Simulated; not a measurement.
# Ho2Sn6, r2SCAN +U: a self-consistent calculation at fixed positions

Program: an electronic-structure code (development build), plane waves with its own PAW datasets. The cell matches entry 4343632 of the Crystallography Open Database, at 0.962 times its volume per atom.

## Input

Lengths are in Å, energies in eV and positions fractional. Keys for the starting density, mixing and convergence are left out.

```yaml
crystal:
  lattice:
    - [4.59392026, 0.0, 4.59392026]
    - [0.0, 4.59392026, 0.0]
    - [4.59392026, 0.0, -4.59392026]
  atoms:
    - { symbol: Ho, position: [0.0, 0.0, 0.0], spin: 4.0 }
    - { symbol: Ho, position: [0.5, 0.0, 0.5], spin: -4.0 }
    - { symbol: Sn, position: [0.25, 0.5, 0.75], spin: 0.0 }
    - { symbol: Sn, position: [0.75, 0.5, 0.25], spin: 0.0 }
    - { symbol: Sn, position: [0.0, 0.0, 0.5], spin: 0.0 }
    - { symbol: Sn, position: [0.5, 0.0, 0.0], spin: 0.0 }
    - { symbol: Sn, position: [0.25, 0.5, 0.25], spin: 0.0 }
    - { symbol: Sn, position: [0.75, 0.5, 0.75], spin: 0.0 }
kpoints:
  mp_grid: { grid: [3, 4, 3], shift: [0.0, 0.5, 0.0] }
magnetization:
  spin_polarized: true
scf:
  occupations: { method: fermi_dirac }
hamiltonian:
  pseudopotentials: { kind: paw }
  xc: r2scan
  hubbard:
    projectors: all-electron-ortho-atomic
    sites: [{ species: Ho, l: f, u_eff: 7.3 }]
basis:
  ecutwfc: 500
```

## Result

- Free energy: -58898.4545 eV per cell, -7362.3068 eV per atom (its zero depends on the PAW datasets)
- Energy extrapolated to zero smearing: -58898.4057 eV per cell
- Valence electrons: 126
- k-points at the start of the run: 18 (the crystal's symmetry wasn't imposed)
- Spin: collinear
- Total spin moment of the cell: about 0.0 μB

Electrons near each atom are the smooth valence density's integral over a sphere (radii in Å: Ho 1.40, Sn 1.40). The spheres may overlap, only waves up to 11 Å⁻¹ are summed, and the values aren't ionic charges. The spin moments are the program's own, from other spheres that don't overlap.

| Atom | Electrons | Spin moment, μB |
|---|---|---|
| Ho 1 | 18.76 | 4.11 |
| Ho 2 | 18.76 | -4.11 |
| Sn 3 | 12.30 | 0.00 |
| Sn 4 | 12.30 | 0.00 |
| Sn 5 | 12.31 | 0.00 |
| Sn 6 | 12.31 | 0.00 |
| Sn 7 | 12.30 | 0.00 |
| Sn 8 | 12.30 | 0.00 |

Long-wave Fourier components of the smooth valence density, as its integral over the cell times exp(-iG·r), in electrons:

| h k l | d, Å | Re | Im |
|---|---|---|---|
| 0 1 0 | 4.594 | 12.0 | 0.00 |
| 1 0 1 | 4.594 | 12.0 | 0.00 |
| 1 0 -1 | 4.594 | 12.0 | 0.00 |
| 0 0 2 | 3.248 | 10.6 | 0.00 |
| 1 1 1 | 3.248 | 10.5 | 0.00 |
| 1 1 -1 | 3.248 | 10.5 | 0.00 |
| 1 -1 1 | 3.248 | 10.5 | 0.00 |
| 1 -1 -1 | 3.248 | 10.5 | 0.00 |
| 2 0 0 | 3.248 | 10.6 | 0.00 |
| 0 1 2 | 2.652 | 67.9 | 0.00 |
| 0 1 -2 | 2.652 | 67.9 | 0.00 |
| 2 1 0 | 2.652 | 67.9 | 0.00 |
| 2 -1 0 | 2.652 | 67.9 | 0.00 |
| 0 2 0 | 2.297 | 58.5 | 0.00 |

This state isn't known to be the ground state. An open f shell has many self-consistent states, and a run often ends in a higher one.
